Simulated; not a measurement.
# TaS2Pb, r2SCAN: a self-consistent calculation at fixed positions

Program: an electronic-structure code (development build), plane waves with its own PAW datasets. The cell is a known structure type with other elements put in, at an estimated volume. It was generated, and needn't be a real material.

## Input

Lengths are in Å, energies in eV and positions fractional. Keys for the starting density, mixing and convergence are left out.

```yaml
crystal:
  lattice:
    - [3.334101, 0.0, 0.0]
    - [-1.667051, 2.887419, 0.0]
    - [0.0, 0.0, 9.062165]
  atoms:
    - { symbol: Ta, position: [0.3333, 0.6667, 0.5] }
    - { symbol: S, position: [0.0, 0.0, 0.31] }
    - { symbol: S, position: [0.0, 0.0, 0.69] }
    - { symbol: Pb, position: [0.0, 0.0, 0.0] }
kpoints:
  mp_grid: { grid: [6, 6, 2], shift: [0.0, 0.0, 0.0] }
magnetization:
  spin_polarized: false
scf:
  occupations: { method: fermi_dirac, width: 0.0538 }
  lower_state_search: "off"
hamiltonian:
  pseudopotentials: { kind: paw }
  xc: r2scan
basis:
  ecutwfc: 500
```

## Result

- Free energy: -23680.4183 eV per cell, -5920.1046 eV per atom (its zero depends on the PAW datasets)
- Energy extrapolated to zero smearing: -23680.4054 eV per cell
- Valence electrons: 39
- k-points at the start of the run: 26
- Spin: not polarised

Electrons near each atom are the smooth valence density's integral over a sphere (radii in Å: Ta 1.40, S 1.32, Pb 1.40). The spheres may overlap, only waves up to 11 Å⁻¹ are summed, and the values aren't ionic charges.

| Atom | Electrons |
|---|---|
| Ta 1 | 11.05 |
| S 2 | 5.43 |
| S 3 | 5.43 |
| Pb 4 | 11.98 |

Long-wave Fourier components of the smooth valence density, as the integral over the cell of the density times exp(-iG·r), in electrons:

| h k l | d, Å | Re | Im |
|---|---|---|---|
| 0 0 1 | 9.062 | -3.09 | 0.00 |
| 0 0 2 | 4.531 | 13.4 | 0.00 |
| 0 0 3 | 3.021 | 5.96 | 0.00 |
| 0 1 0 | 2.887 | 8.91 | 5.35 |
| 1 0 0 | 2.887 | 8.91 | -5.35 |
| 1 -1 0 | 2.887 | 8.90 | 5.35 |
| 0 1 1 | 2.751 | 8.04 | -5.02 |
| 0 1 -1 | 2.751 | 8.04 | -5.02 |
| 1 0 1 | 2.751 | 8.04 | 5.02 |
| 1 0 -1 | 2.751 | 8.04 | 5.02 |
| 1 -1 1 | 2.751 | 8.05 | -5.01 |
| 1 -1 -1 | 2.751 | 8.05 | -5.01 |
| 0 1 2 | 2.435 | 0.96 | 4.18 |
| 0 1 -2 | 2.435 | 0.96 | 4.18 |

This state isn't known to be the ground state.
